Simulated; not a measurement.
# OBeTi3, r2SCAN +U: a self-consistent calculation at fixed positions

Program: an electronic-structure code (development build), plane waves with its own PAW datasets. The cell is a known structure type with other elements put in, at an estimated volume. It was generated, and needn't be a real material.

## Input

Lengths are in Å, energies in eV and positions fractional. Keys for the starting density, mixing and convergence are left out.

```yaml
crystal:
  lattice:
    - [4.04840549, 0.0, 0.0]
    - [0.0, 4.04840549, 0.0]
    - [0.0, 0.0, 4.04840549]
  atoms:
    - { symbol: O, position: [0.5, 0.5, 0.5], spin: 0.0 }
    - { symbol: Be, position: [0.0, 0.0, 0.0], spin: 0.0 }
    - { symbol: Ti, position: [0.0, 0.5, 0.5], spin: 1.0 }
    - { symbol: Ti, position: [0.5, 0.0, 0.5], spin: 1.0 }
    - { symbol: Ti, position: [0.5, 0.5, 0.0], spin: 1.0 }
kpoints:
  mp_grid: { grid: [5, 5, 5], shift: [0.5, 0.5, 0.5] }
magnetization:
  spin_polarized: true
scf:
  occupations: { method: fermi_dirac, width: 0.0482 }
hamiltonian:
  pseudopotentials: { kind: paw }
  xc: r2scan
  hubbard:
    projectors: all-electron-ortho-atomic
    sites: [{ species: Ti, l: d, u_eff: 2.12 }]
basis:
  ecutwfc: 500
```

## Result

- Free energy: -8171.8365 eV per cell, -1634.3673 eV per atom (its zero depends on the PAW datasets)
- Energy extrapolated to zero smearing: -8171.8290 eV per cell
- Valence electrons: 44
- k-points at the start of the run: 63 (the crystal's symmetry wasn't imposed)
- Spin: collinear
- Total spin moment of the cell: about 3.5 μB

Electrons near each atom are the smooth valence density's integral over a sphere (radii in Å: O 0.95, Be 1.31, Ti 1.40). The spheres may overlap, only waves up to 11 Å⁻¹ are summed, and the values aren't ionic charges. The spin moments are the program's own, from other spheres that don't overlap.

| Atom | Electrons | Spin moment, μB |
|---|---|---|
| O 1 | 5.97 | 0.01 |
| Be 2 | 1.78 | -0.20 |
| Ti 3 | 11.22 | 0.75 |
| Ti 4 | 11.22 | 0.75 |
| Ti 5 | 11.22 | 0.75 |

Long-wave Fourier components of the smooth valence density, as its integral over the cell times exp(-iG·r), in electrons:

| h k l | d, Å | Re | Im |
|---|---|---|---|
| 0 0 1 | 4.048 | -12.7 | 0.00 |
| 0 1 0 | 4.048 | -12.7 | 0.00 |
| 1 0 0 | 4.048 | -12.7 | 0.00 |
| 0 1 1 | 2.863 | -2.28 | 0.00 |
| 0 1 -1 | 2.863 | -2.27 | 0.00 |
| 1 0 1 | 2.863 | -2.27 | 0.00 |
| 1 0 -1 | 2.863 | -2.28 | 0.00 |
| 1 1 0 | 2.863 | -2.28 | 0.00 |
| 1 -1 0 | 2.863 | -2.27 | 0.00 |
| 1 1 1 | 2.337 | 13.8 | 0.00 |
| 1 1 -1 | 2.337 | 13.8 | 0.00 |
| 1 -1 1 | 2.337 | 13.8 | 0.00 |
| 1 -1 -1 | 2.337 | 13.8 | 0.00 |
| 0 0 2 | 2.024 | 17.9 | 0.00 |

This state isn't known to be the ground state.
